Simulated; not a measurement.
# F6FeNb, PBE: a self-consistent calculation at fixed positions

Program: an electronic-structure code (development build), plane waves with its own PAW datasets. The cell matches entry 1000243 of the Crystallography Open Database, at 1.024 times its volume per atom.

## Input

Lengths are in Å, energies in eV and positions fractional. Keys for the starting density, mixing and convergence are left out.

```yaml
crystal:
  lattice:
    - [5.462465, 0.0, 0.0]
    - [-2.731233, 4.730639, 0.0]
    - [-2.731233, 1.57688, 4.727334]
  atoms:
    - { symbol: F, position: [0.3454, 0.2543, 0.2598] }
    - { symbol: F, position: [0.7457, 0.8313, 0.2598] }
    - { symbol: F, position: [0.1687, 0.6546, 0.2598] }
    - { symbol: F, position: [0.6546, 0.7457, 0.7402] }
    - { symbol: F, position: [0.2543, 0.1687, 0.7402] }
    - { symbol: F, position: [0.8313, 0.3454, 0.7402] }
    - { symbol: Fe, position: [0.0, 0.0, 0.0] }
    - { symbol: Nb, position: [0.5, 0.5, 0.5] }
kpoints:
  mp_grid: { grid: [4, 4, 4], shift: [0.0, 0.0, 0.5] }
magnetization:
  spin_polarized: false
scf:
  occupations: { method: cold, width: 0.0978 }
  lower_state_search: "off"
hamiltonian:
  pseudopotentials: { kind: paw }
  xc: pbe
total_charge: 1
basis:
  ecutwfc: 420
```

## Result

- Free energy: -13890.5274 eV per cell, -1736.3159 eV per atom (its zero depends on the PAW datasets)
- Energy extrapolated to zero smearing: -13890.5274 eV per cell
- Valence electrons: 70
- k-points at the start of the run: 12
- Spin: not polarised

Electrons near each atom are the smooth valence density's integral over a sphere (radii in Å: F 0.96, Fe 1.40, Nb 1.40). The spheres may overlap, only waves up to 11 Å⁻¹ are summed, and the values aren't ionic charges.

| Atom | Electrons |
|---|---|
| F 1 | 6.68 |
| F 2 | 6.68 |
| F 3 | 6.68 |
| F 4 | 6.68 |
| F 5 | 6.68 |
| F 6 | 6.68 |
| Fe 7 | 15.19 |
| Nb 8 | 11.57 |

Long-wave Fourier components of the smooth valence density, as its integral over the cell times exp(-iG·r), in electrons:

| h k l | d, Å | Re | Im |
|---|---|---|---|
| 0 0 1 | 4.727 | 1.91 | 0.00 |
| 1 0 0 | 4.488 | 3.03 | 0.00 |
| 0 1 0 | 4.488 | 3.03 | 0.00 |
| 1 -1 -1 | 4.488 | 3.03 | 0.00 |
| 1 0 -1 | 3.935 | 29.3 | 0.00 |
| 0 1 1 | 3.935 | 29.3 | 0.00 |
| 1 -1 0 | 3.935 | 29.3 | 0.00 |
| 0 1 -1 | 2.837 | 9.75 | 0.00 |
| 1 0 1 | 2.837 | 9.75 | 0.00 |
| 1 -1 -2 | 2.837 | 9.75 | 0.00 |
| 2 -1 -1 | 2.731 | 3.71 | 0.00 |
| 1 1 0 | 2.731 | 3.71 | 0.00 |
| 1 -2 -1 | 2.731 | 3.71 | 0.00 |
| 1 0 -2 | 2.433 | 4.99 | 0.00 |

This state isn't known to be the ground state.
